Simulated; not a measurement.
# CaPb3, r2SCAN: a self-consistent calculation at fixed positions

Program: an electronic-structure code (development build), plane waves with its own PAW datasets. The cell is strained, with displaced atoms. It was generated, and needn't be a real material.

## Input

Lengths are in Å, energies in eV and positions fractional. Keys for the starting density, mixing and convergence are left out.

```yaml
crystal:
  lattice:
    - [4.696121, 0.005262, 0.008155]
    - [0.005262, 4.857917, 0.032591]
    - [0.008155, 0.032591, 4.940842]
  atoms:
    - { symbol: Ca, position: [0.001699, 0.016581, 0.00035] }
    - { symbol: Pb, position: [0.979086, 0.508667, 0.486116] }
    - { symbol: Pb, position: [0.496977, 0.009654, 0.506372] }
    - { symbol: Pb, position: [0.450556, 0.511951, 0.01109] }
kpoints:
  mp_grid: { grid: [4, 4, 4], shift: [0.5, 0.5, 0.5] }
magnetization:
  spin_polarized: false
scf:
  occupations: { method: fermi_dirac }
  lower_state_search: "off"
hamiltonian:
  pseudopotentials: { kind: paw }
  xc: r2scan
basis:
  ecutwfc: 500
```

## Result

- Free energy: -37585.8105 eV per cell, -9396.4526 eV per atom (its zero depends on the PAW datasets)
- Energy extrapolated to zero smearing: -37585.7864 eV per cell
- Valence electrons: 52
- k-points at the start of the run: 32
- Spin: not polarised

Electrons near each atom are the smooth valence density's integral over a sphere (radii in Å: Ca 1.40, Pb 1.40). The spheres may overlap, only waves up to 11 Å⁻¹ are summed, and the values aren't ionic charges.

| Atom | Electrons |
|---|---|
| Ca 1 | 8.42 |
| Pb 2 | 12.06 |
| Pb 3 | 12.06 |
| Pb 4 | 12.07 |

Long-wave Fourier components of the smooth valence density, as its integral over the cell times exp(-iG·r), in electrons:

| h k l | d, Å | Re | Im |
|---|---|---|---|
| 0 0 1 | 4.941 | -3.15 | -1.28 |
| 0 1 0 | 4.858 | -3.17 | -0.05 |
| 1 0 0 | 4.696 | -2.68 | -2.13 |
| 0 1 1 | 3.487 | -2.35 | 1.73 |
| 0 1 -1 | 3.441 | -2.54 | -1.60 |
| 1 0 1 | 3.409 | -1.95 | -4.14 |
| 1 0 -1 | 3.398 | -1.79 | -3.08 |
| 1 1 0 | 3.380 | -2.61 | 0.95 |
| 1 -1 0 | 3.373 | -2.83 | 1.49 |
| 1 1 1 | 2.805 | 25.8 | 1.09 |
| 1 -1 -1 | 2.794 | 25.1 | 5.04 |
| 1 -1 1 | 2.777 | 25.1 | 4.72 |
| 1 1 -1 | 2.775 | 25.4 | 1.39 |
| 0 0 2 | 2.470 | 22.2 | -0.31 |

This state isn't known to be the ground state.
